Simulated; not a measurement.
# Sn2S2Ni3, a composed functional: a self-consistent calculation at fixed positions

Program: an electronic-structure code (development build), plane waves with its own PAW datasets. The cell is strained, with displaced atoms. It was generated, and needn't be a real material.

## Input

Lengths are in Å, energies in eV and positions fractional. Keys for the starting density, mixing and convergence are left out.

```yaml
crystal:
  lattice:
    - [2.596685, 1.524747, 4.370262]
    - [-2.777159, 1.66904, 4.430612]
    - [0.034724, -3.285078, 4.433173]
  atoms:
    - { symbol: Sn, position: [0.451255, 0.482639, 0.490622] }
    - { symbol: S, position: [0.230195, 0.193687, 0.210912] }
    - { symbol: S, position: [0.775126, 0.80073, 0.729747] }
    - { symbol: Ni, position: [0.456612, 0.54399, 0.044775] }
    - { symbol: Ni, position: [0.025357, 0.508898, 0.458356] }
    - { symbol: Ni, position: [0.484443, 0.024828, 0.49937] }
    - { symbol: Sn, position: [0.023763, 0.97931, 0.991429] }
kpoints:
  mp_grid: { grid: [4, 4, 4], shift: [0.0, 0.5, 0.0] }
magnetization:
  spin_polarized: false
scf:
  occupations: { method: fermi_dirac }
  lower_state_search: "off"
hamiltonian:
  pseudopotentials: { kind: paw }
  xc:
    exchange: { pbe: { weight: 1.0, kappa: 0.932, mu: 0.2188 } }
    correlation: lda
basis:
  ecutwfc: 420
```

## Result

- Free energy: -31618.0858 eV per cell, -4516.8694 eV per atom (its zero depends on the PAW datasets)
- Energy extrapolated to zero smearing: -31618.0336 eV per cell
- Valence electrons: 94
- k-points at the start of the run: 32
- Spin: not polarised

Electrons near each atom are the smooth valence density's integral over a sphere (radii in Å: Sn 1.40, S 1.32, Ni 1.38). The spheres may overlap, only waves up to 11 Å⁻¹ are summed, and the values aren't ionic charges.

| Atom | Electrons |
|---|---|
| Sn 1 | 12.49 |
| S 2 | 5.55 |
| S 3 | 5.74 |
| Ni 4 | 18.13 |
| Ni 5 | 18.26 |
| Ni 6 | 18.33 |
| Sn 7 | 12.31 |

Long-wave Fourier components of the smooth valence density, as its integral over the cell times exp(-iG·r), in electrons:

| h k l | d, Å | Re | Im |
|---|---|---|---|
| 0 0 1 | 4.597 | -15.4 | -8.56 |
| 0 1 0 | 4.540 | -12.6 | 3.00 |
| 1 1 1 | 4.410 | 43.4 | -9.80 |
| 1 0 0 | 4.311 | -13.6 | -12.9 |
| 1 1 0 | 3.898 | -2.49 | 7.85 |
| 1 0 1 | 3.866 | -3.34 | 1.49 |
| 0 1 1 | 3.825 | -0.29 | 15.4 |
| 0 1 -1 | 2.848 | 6.22 | -1.93 |
| 1 1 2 | 2.756 | 2.95 | -4.42 |
| 1 2 1 | 2.743 | 5.19 | 10.4 |
| 1 0 -1 | 2.718 | 8.85 | -0.87 |
| 1 -1 0 | 2.684 | 4.13 | 4.17 |
| 2 1 1 | 2.653 | 2.69 | 2.92 |
| 1 0 2 | 2.393 | -12.5 | 3.24 |

This state isn't known to be the ground state.
